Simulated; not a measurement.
# Ho2Ni2, LDA: a self-consistent calculation at fixed positions

Program: an electronic-structure code (development build), plane waves with its own PAW datasets. The cell is a known structure type with other elements put in, at an estimated volume. It was generated, and needn't be a real material.

## Input

Lengths are in Å, energies in eV and positions fractional. Keys for the starting density, mixing and convergence are left out.

```yaml
crystal:
  lattice:
    - [3.668381, 0.0, 0.0]
    - [0.0, 3.668381, 0.0]
    - [0.0, 0.0, 7.336762]
  atoms:
    - { symbol: Ho, position: [0.0, 0.0, 0.0] }
    - { symbol: Ni, position: [0.5, 0.5, 0.25], spin: 1.15, spin_axis: [0.0, 0.0, 1.0] }
    - { symbol: Ho, position: [0.0, 0.0, 0.5] }
    - { symbol: Ni, position: [0.5, 0.5, 0.75], spin: 1.15, spin_axis: [0.86603, 0.0, 0.5] }
kpoints:
  mp_grid: { grid: [5, 5, 3], shift: [0.0, 0.0, 0.0] }
magnetization:
  noncollinear: true
  spin_orbit: false
scf:
  occupations: { method: fermi_dirac, width: 0.1336 }
hamiltonian:
  pseudopotentials: { kind: paw }
  xc: lda
basis:
  ecutwfc: 420
```

## Result

The moments were held by a constraint that the input above leaves out: spin_locking {"lock_directions": true}.

- Free energy: -33745.2840 eV per cell, -8436.3210 eV per atom (its zero depends on the PAW datasets)
- Energy extrapolated to zero smearing: -33744.5882 eV per cell
- Valence electrons: 78
- k-points at the start of the run: 12
- Spin: spinor wavefunctions
- Total spin moment of the cell: about (-3.6, 0.0, -6.2) μB

Electrons near each atom are the smooth valence density's integral over a sphere (radii in Å: Ho 1.40, Ni 1.38). The spheres may overlap, only waves up to 11 Å⁻¹ are summed, and the values aren't ionic charges. The spin moments are the program's own, under a smooth weight round each atom that overlaps its neighbours', so an atom can show some of a neighbour's spin and they needn't add up to the total.

| Atom | Electrons | Spin moment (x, y, z), μB |
|---|---|---|
| Ho 1 | 18.76 | -1.71, 0.00, -2.96 |
| Ni 2 | 17.27 | -0.01, 0.00, -0.01 |
| Ho 3 | 18.76 | -1.71, 0.00, -2.96 |
| Ni 4 | 17.27 | -0.01, 0.00, -0.01 |

Long-wave Fourier components of the smooth valence density, as the integral over the cell of the density times exp(-iG·r), in electrons:

| h k l | d, Å | Re | Im |
|---|---|---|---|
| 0 0 2 | 3.668 | 0.73 | 0.00 |
| 0 1 0 | 3.668 | 0.72 | 0.00 |
| 1 0 0 | 3.668 | 0.72 | 0.00 |
| 0 1 2 | 2.594 | 49.4 | 0.00 |
| 0 1 -2 | 2.594 | 49.4 | 0.00 |
| 1 0 2 | 2.594 | 49.4 | 0.00 |
| 1 0 -2 | 2.594 | 49.4 | 0.00 |
| 1 1 0 | 2.594 | 49.4 | 0.00 |
| 1 -1 0 | 2.594 | 49.4 | 0.00 |
| 1 1 2 | 2.118 | -1.71 | 0.00 |
| 1 1 -2 | 2.118 | -1.71 | 0.00 |
| 1 -1 2 | 2.118 | -1.71 | 0.00 |
| 1 -1 -2 | 2.118 | -1.71 | 0.00 |
| 0 0 4 | 1.834 | 36.2 | 0.00 |

An open f shell has many self-consistent states, and a run often ends in a higher one.
